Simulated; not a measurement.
# Cu2CaS2Se, B3LYP5: a self-consistent calculation at fixed positions

Program: an electronic-structure code (development build), plane waves with its own PAW datasets. The cell is a crystal's, with a point defect. It was generated, and needn't be a real material.

## Input

Lengths are in Å, energies in eV and positions fractional. Keys for the starting density, mixing and convergence are left out.

```yaml
crystal:
  lattice:
    - [2.141007, 3.70545, 0.002508]
    - [-2.142418, 3.706265, 0.001913]
    - [0.000985, 0.004226, 7.08698]
  atoms:
    - { symbol: Cu, position: [0.332229, 0.334286, 0.378918], spin: 1.0 }
    - { symbol: Cu, position: [0.661912, 0.694871, 0.616002], spin: 1.0 }
    - { symbol: Ca, position: [0.02762, 0.004223, 0.998347], spin: 0.0 }
    - { symbol: S, position: [0.324181, 0.323502, 0.755419], spin: 0.0 }
    - { symbol: S, position: [0.668342, 0.672829, 0.253291], spin: 0.0 }
    - { symbol: Se, position: [0.006696, 0.892292, 0.510304], spin: 0.0 }
kpoints:
  mp_grid: { grid: [5, 5, 3], shift: [0, 0, 0] }
magnetization:
  spin_polarized: true
scf:
  occupations: { method: fermi_dirac }
hamiltonian:
  pseudopotentials: { kind: paw }
  xc: b3lyp5
basis:
  ecutwfc: 420
```

## Result

- Free energy: -22365.8157 eV per cell, -3727.6359 eV per atom (its zero depends on the PAW datasets)
- Energy extrapolated to zero smearing: -22365.8061 eV per cell
- Valence electrons: 76
- k-points at the start of the run: 38
- Spin: collinear
- Total spin moment of the cell: about 2.0 μB

Electrons near each atom are the smooth valence density's integral over a sphere (radii in Å: Cu 1.40, Ca 1.40, S 1.32, Se 1.40). The spheres may overlap, only waves up to 11 Å⁻¹ are summed, and the values aren't ionic charges. The spin moments are the program's own, from other spheres that don't overlap.

| Atom | Electrons | Spin moment, μB |
|---|---|---|
| Cu 1 | 18.51 | 0.20 |
| Cu 2 | 18.67 | 0.23 |
| Ca 3 | 8.35 | 0.03 |
| S 4 | 5.34 | 0.29 |
| S 5 | 5.34 | 0.29 |
| Se 6 | 15.34 | 0.38 |

Long-wave Fourier components of the smooth valence density, as its integral over the cell times exp(-iG·r), in electrons:

| h k l | d, Å | Re | Im |
|---|---|---|---|
| 0 0 1 | 7.087 | -32.4 | 0.62 |
| 0 1 0 | 3.709 | -0.58 | 8.69 |
| 1 0 0 | 3.708 | -0.83 | -2.04 |
| 1 1 0 | 3.706 | -5.63 | 7.16 |
| 0 0 2 | 3.543 | 13.9 | -0.94 |
| 0 1 1 | 3.287 | -7.12 | -6.05 |
| 1 0 1 | 3.287 | -6.46 | 0.02 |
| 0 1 -1 | 3.286 | 19.8 | -11.3 |
| 1 1 1 | 3.286 | 20.5 | -9.15 |
| 1 0 -1 | 3.284 | 17.9 | -1.59 |
| 1 1 -1 | 3.282 | -2.44 | -7.92 |
| 1 0 2 | 2.563 | 38.4 | -1.35 |
| 0 1 2 | 2.563 | 38.4 | 3.48 |
| 1 1 2 | 2.563 | -8.05 | 4.88 |

This state isn't known to be the ground state.
